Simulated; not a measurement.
# SrFe2As2, r2SCAN: a self-consistent calculation at fixed positions

Program: an electronic-structure code (development build), plane waves with its own PAW datasets. The cell is strained, with displaced atoms. It was generated, and needn't be a real material.

## Input

Lengths are in Å, energies in eV and positions fractional. Keys for the starting density, mixing and convergence are left out.

```yaml
crystal:
  lattice:
    - [-2.855648, 2.758946, -0.018477]
    - [0.06144, 2.779885, 6.235232]
    - [2.822608, 2.725542, 0.052256]
  atoms:
    - { symbol: Sr, position: [0.966708, 0.075573, 0.909221] }
    - { symbol: Fe, position: [0.811275, 0.441013, 0.267843] }
    - { symbol: Fe, position: [0.243442, 0.517584, 0.739957] }
    - { symbol: As, position: [0.672664, 0.776049, 0.592865] }
    - { symbol: As, position: [0.424012, 0.29533, 0.294903] }
kpoints:
  mp_grid: { grid: [5, 3, 5], shift: [0.5, 0.0, 0.0] }
magnetization:
  spin_polarized: false
scf:
  occupations: { method: gaussian, width: 0.0174 }
  lower_state_search: "off"
hamiltonian:
  pseudopotentials: { kind: paw }
  xc: r2scan
basis:
  ecutwfc: 500
```

## Result

- Free energy: -22255.1244 eV per cell, -4451.0249 eV per atom (its zero depends on the PAW datasets)
- Energy extrapolated to zero smearing: -22255.1240 eV per cell
- Valence electrons: 72
- k-points at the start of the run: 38
- Spin: not polarised

Electrons near each atom are the smooth valence density's integral over a sphere (radii in Å: Sr 1.40, Fe 1.40, As 1.40). The spheres may overlap, only waves up to 11 Å⁻¹ are summed, and the values aren't ionic charges.

| Atom | Electrons |
|---|---|
| Sr 1 | 8.13 |
| Fe 2 | 16.04 |
| Fe 3 | 15.75 |
| As 4 | 14.02 |
| As 5 | 14.84 |

Long-wave Fourier components of the smooth valence density, as its integral over the cell times exp(-iG·r), in electrons:

| h k l | d, Å | Re | Im |
|---|---|---|---|
| 0 1 0 | 6.216 | -22.8 | -7.00 |
| 1 0 0 | 3.790 | -4.43 | 5.22 |
| 1 1 0 | 3.771 | -6.68 | 6.02 |
| 0 1 1 | 3.767 | -15.6 | -2.09 |
| 0 0 1 | 3.711 | -10.1 | -1.51 |
| 0 2 0 | 3.108 | 4.19 | 10.5 |
| 0 2 1 | 2.886 | 25.9 | -0.86 |
| 1 -1 0 | 2.878 | 8.52 | 4.56 |
| 1 2 0 | 2.854 | 8.48 | -14.0 |
| 1 0 -1 | 2.838 | -2.57 | -10.1 |
| 0 1 -1 | 2.811 | 22.7 | -11.3 |
| 1 1 1 | 2.742 | 0.89 | -0.64 |
| 1 -1 -1 | 2.607 | 24.3 | -5.62 |
| 1 1 -1 | 2.558 | 20.6 | -0.05 |

This state isn't known to be the ground state.
